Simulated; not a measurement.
# Br4Be2SrO6GeTe, a composed functional: a self-consistent calculation at fixed positions

Program: an electronic-structure code (development build), plane waves with its own PAW datasets. The cell is a stack of two films. It was generated, and needn't be a real material.

## Input

Lengths are in Å, energies in eV and positions fractional. Keys for the starting density, mixing and convergence are left out.

```yaml
crystal:
  lattice:
    - [6.802426, -0.014686, 0.006161]
    - [-2.007472, 4.760358, 0.037935]
    - [0.008012, 0.073608, 8.995443]
  atoms:
    - { symbol: Br, position: [0.759247, 0.837911, 0.462909] }
    - { symbol: Br, position: [0.211039, 0.572619, 0.356875] }
    - { symbol: Br, position: [0.95997, 0.940671, 0.058973] }
    - { symbol: Br, position: [0.575265, 0.254663, 0.237668] }
    - { symbol: Be, position: [0.485856, 0.957633, 0.413477] }
    - { symbol: Be, position: [0.481187, 0.454838, 0.405825] }
    - { symbol: Sr, position: [0.626448, 0.806842, 0.777682] }
    - { symbol: O, position: [0.959766, 0.171394, 0.755752] }
    - { symbol: O, position: [0.05847, 0.71181, 0.662523] }
    - { symbol: O, position: [0.823568, 0.529668, 0.899965] }
    - { symbol: O, position: [0.188066, 0.894068, 0.906618] }
    - { symbol: O, position: [0.280227, 0.449697, 0.807415] }
    - { symbol: O, position: [0.435632, 0.086663, 0.657715] }
    - { symbol: Ge, position: [0.062013, 0.519237, 0.845051] }
    - { symbol: Te, position: [0.188532, 0.089174, 0.71688] }
kpoints:
  mp_grid: { grid: [3, 4, 2], shift: [0.5, 0.0, 0.0] }
magnetization:
  spin_polarized: false
scf:
  occupations: { method: fermi_dirac }
  lower_state_search: "off"
hamiltonian:
  pseudopotentials: { kind: paw }
  xc: { exchange: { pbe: 0.31, rpw86: 0.69 }, correlation: lyp }
basis:
  ecutwfc: 420
```

## Result

- Free energy: -29741.4537 eV per cell, -1982.7636 eV per atom (its zero depends on the PAW datasets)
- Energy extrapolated to zero smearing: -29741.3722 eV per cell
- Valence electrons: 108
- k-points at the start of the run: 14
- Spin: not polarised

Electrons near each atom are the smooth valence density's integral over a sphere (radii in Å: Br 1.40, Be 1.31, Sr 1.40, O 0.95, Ge 1.40, Te 1.40). The spheres may overlap, only waves up to 11 Å⁻¹ are summed, and the values aren't ionic charges.

| Atom | Electrons |
|---|---|
| Br 1 | 6.18 |
| Br 2 | 6.12 |
| Br 3 | 6.02 |
| Br 4 | 6.17 |
| Be 5 | 2.02 |
| Be 6 | 2.06 |
| Sr 7 | 8.11 |
| O 8 | 5.96 |
| O 9 | 5.83 |
| O 10 | 5.70 |
| O 11 | 5.77 |
| O 12 | 5.97 |
| O 13 | 5.80 |
| Ge 14 | 15.15 |
| Te 15 | 15.73 |

Long-wave Fourier components of the smooth valence density, as its integral over the cell times exp(-iG·r), in electrons:

| h k l | d, Å | Re | Im |
|---|---|---|---|
| 0 0 1 | 8.995 | 5.14 | 45.1 |
| 1 0 0 | 6.262 | 19.7 | -16.2 |
| 1 0 1 | 5.159 | 30.1 | 19.5 |
| 1 0 -1 | 5.120 | -3.92 | -18.0 |
| 1 -1 0 | 4.795 | 0.34 | -6.14 |
| 0 1 0 | 4.755 | 3.52 | 4.88 |
| 0 0 2 | 4.497 | -28.8 | 16.6 |
| 1 -1 -1 | 4.250 | -4.60 | -4.25 |
| 0 1 1 | 4.233 | -8.68 | 4.33 |
| 1 -1 1 | 4.213 | -2.42 | -1.56 |
| 0 1 -1 | 4.176 | -7.29 | -2.75 |
| 1 0 2 | 3.667 | -0.12 | 20.4 |
| 1 0 -2 | 3.639 | -1.79 | 6.38 |
| 1 -1 -2 | 3.298 | 11.5 | 5.96 |

This state isn't known to be the ground state.
